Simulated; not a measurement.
# Sb3Li, a composed functional: a self-consistent calculation at fixed positions

Program: an electronic-structure code (development build), plane waves with its own PAW datasets. The cell is a known structure type with other elements put in, then strained and with its atoms displaced. It was generated, and needn't be a real material.

## Input

Lengths are in Å, energies in eV and positions fractional. Keys for the starting density, mixing and convergence are left out.

```yaml
crystal:
  lattice:
    - [-0.007216, 3.630324, 3.510858]
    - [3.466318, -0.007889, 3.511531]
    - [3.450182, 3.614862, 0.008247]
  atoms:
    - { symbol: Sb, position: [0.00577, 0.002717, 0.004135] }
    - { symbol: Li, position: [0.500575, 0.522203, 0.49539] }
    - { symbol: Sb, position: [0.242547, 0.24547, 0.243723] }
    - { symbol: Sb, position: [0.761746, 0.752785, 0.734166] }
kpoints:
  mp_grid: { grid: [5, 5, 5], shift: [0.5, 0.0, 0.0] }
magnetization:
  spin_polarized: false
scf:
  occupations: { method: fermi_dirac }
  lower_state_search: "off"
hamiltonian:
  pseudopotentials: { kind: paw }
  xc: { exchange: { pbe: 0.5, rpw86: 0.5 }, correlation: lyp }
basis:
  ecutwfc: 420
```

## Result

- Free energy: -19721.0390 eV per cell, -4930.2597 eV per atom (its zero depends on the PAW datasets)
- Energy extrapolated to zero smearing: -19721.0040 eV per cell
- Valence electrons: 48
- k-points at the start of the run: 63
- Spin: not polarised

Electrons near each atom are the smooth valence density's integral over a sphere (radii in Å: Sb 1.40, Li 1.40). The spheres may overlap, only waves up to 11 Å⁻¹ are summed, and the values aren't ionic charges.

| Atom | Electrons |
|---|---|
| Sb 1 | 13.13 |
| Li 2 | 2.62 |
| Sb 3 | 13.17 |
| Sb 4 | 13.17 |

Long-wave Fourier components of the smooth valence density, as its integral over the cell times exp(-iG·r), in electrons:

| h k l | d, Å | Re | Im |
|---|---|---|---|
| 0 1 0 | 4.085 | 9.32 | 0.13 |
| 1 0 0 | 4.084 | 10.1 | -0.41 |
| 1 1 1 | 4.073 | 7.60 | -0.66 |
| 0 0 1 | 4.061 | 8.12 | -0.38 |
| 1 0 1 | 3.627 | -8.24 | -1.73 |
| 1 1 0 | 3.507 | -8.05 | -0.67 |
| 0 1 1 | 3.462 | -7.98 | -2.15 |
| 2 1 1 | 2.524 | 24.2 | -0.35 |
| 0 1 -1 | 2.518 | 24.3 | -1.18 |
| 1 -1 0 | 2.512 | 24.2 | -0.20 |
| 1 1 2 | 2.496 | 24.0 | 1.02 |
| 1 2 1 | 2.467 | 23.7 | -0.15 |
| 1 0 -1 | 2.461 | 23.7 | -1.34 |
| 2 0 1 | 2.175 | 3.73 | -0.72 |

This state isn't known to be the ground state.
